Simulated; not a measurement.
# Fe4C4O12, PBE +U: a self-consistent calculation at fixed positions

Program: an electronic-structure code (development build), plane waves with its own PAW datasets. The cell matches entry 9016476 of the Crystallography Open Database, at 0.960 times its volume per atom.

## Input

Lengths are in Å, energies in eV and positions fractional. Keys for the starting density, mixing and convergence are left out.

```yaml
crystal:
  lattice:
    - [2.22066047, 1.2821034, 4.35056093]
    - [-2.22066047, 1.2821034, 4.35056093]
    - [0.0, -5.12839388, 8.70112187]
  atoms:
    - { symbol: Fe, position: [0.0, 0.0, 0.0] }
    - { symbol: Fe, position: [0.0, 0.0, 0.5] }
    - { symbol: Fe, position: [0.5, 0.5, 0.25] }
    - { symbol: Fe, position: [0.5, 0.5, 0.75] }
    - { symbol: C, position: [0.25, 0.25, 0.125] }
    - { symbol: C, position: [0.25, 0.25, 0.625] }
    - { symbol: C, position: [0.75, 0.75, 0.375] }
    - { symbol: C, position: [0.75, 0.75, 0.875] }
    - { symbol: O, position: [0.5288, 0.9712, 0.125] }
    - { symbol: O, position: [0.5288, 0.9712, 0.625] }
    - { symbol: O, position: [0.25, 0.5288, 0.4856] }
    - { symbol: O, position: [0.25, 0.5288, 0.9856] }
    - { symbol: O, position: [0.9712, 0.25, 0.2644] }
    - { symbol: O, position: [0.9712, 0.25, 0.7644] }
    - { symbol: O, position: [0.4712, 0.0288, 0.375] }
    - { symbol: O, position: [0.4712, 0.0288, 0.875] }
    - { symbol: O, position: [0.75, 0.4712, 0.0144] }
    - { symbol: O, position: [0.75, 0.4712, 0.5144] }
    - { symbol: O, position: [0.0288, 0.75, 0.2356] }
    - { symbol: O, position: [0.0288, 0.75, 0.7356] }
kpoints:
  mp_grid: { grid: [5, 5, 3], shift: [0.0, 0.0, 0.0] }
magnetization:
  spin_polarized: false
scf:
  occupations: { method: fermi_dirac }
hamiltonian:
  pseudopotentials: { kind: paw }
  xc: pbe
  hubbard:
    projectors: all-electron-ortho-atomic
    sites: [{ species: Fe, l: d, u_eff: 1.02 }]
basis:
  ecutwfc: 420
```

## Result

- Free energy: -25721.4366 eV per cell, -1286.0718 eV per atom (its zero depends on the PAW datasets)
- Energy extrapolated to zero smearing: -25721.4358 eV per cell
- Valence electrons: 152
- k-points at the start of the run: 24
- Spin: not polarised

Electrons near each atom are the smooth valence density's integral over a sphere (radii in Å: Fe 1.40, C 1.06, O 0.95). The spheres may overlap, only waves up to 11 Å⁻¹ are summed, and the values aren't ionic charges.

| Atom | Electrons |
|---|---|
| Fe 1 | 16.73 |
| Fe 2 | 16.73 |
| Fe 3 | 16.73 |
| Fe 4 | 16.73 |
| C 5 | 6.60 |
| C 6 | 6.60 |
| C 7 | 6.60 |
| C 8 | 6.60 |
| O 9 | 6.12 |
| O 10 | 6.12 |
| O 11 | 6.12 |
| O 12 | 6.12 |
| O 13 | 6.12 |
| O 14 | 6.12 |
| O 15 | 6.12 |
| O 16 | 6.12 |
| O 17 | 6.12 |
| O 18 | 6.12 |
| O 19 | 6.12 |
| O 20 | 6.12 |

Eigenvalues of the Hubbard occupation matrices (for one spin):

- Fe 1 3d: 0.22 0.22 0.97 0.97 0.97
- Fe 2 3d: 0.22 0.22 0.97 0.97 0.97
- Fe 3 3d: 0.22 0.22 0.97 0.97 0.97
- Fe 4 3d: 0.22 0.22 0.97 0.97 0.97

Long-wave Fourier components of the smooth valence density, as its integral over the cell times exp(-iG·r), in electrons:

| h k l | d, Å | Re | Im |
|---|---|---|---|
| 1 1 0 | 3.314 | 27.1 | 0.00 |
| 1 0 2 | 3.314 | 27.1 | 0.00 |
| 0 1 2 | 3.314 | 27.1 | 0.00 |
| 1 2 2 | 2.488 | 57.0 | 0.00 |
| 2 1 2 | 2.488 | 57.0 | 0.00 |
| 1 1 4 | 2.488 | 57.0 | 0.00 |
| 0 1 -2 | 2.221 | 24.7 | 0.00 |
| 1 0 -2 | 2.221 | 24.7 | 0.00 |
| 1 -1 0 | 2.221 | 24.7 | 0.00 |
| 2 2 4 | 2.175 | -9.29 | 0.00 |
| 1 2 0 | 1.978 | -27.8 | 0.00 |
| 2 1 0 | 1.978 | 27.8 | 0.00 |
| 1 0 4 | 1.978 | 27.8 | 0.00 |
| 0 1 4 | 1.978 | -27.8 | 0.00 |

This state isn't known to be the ground state.
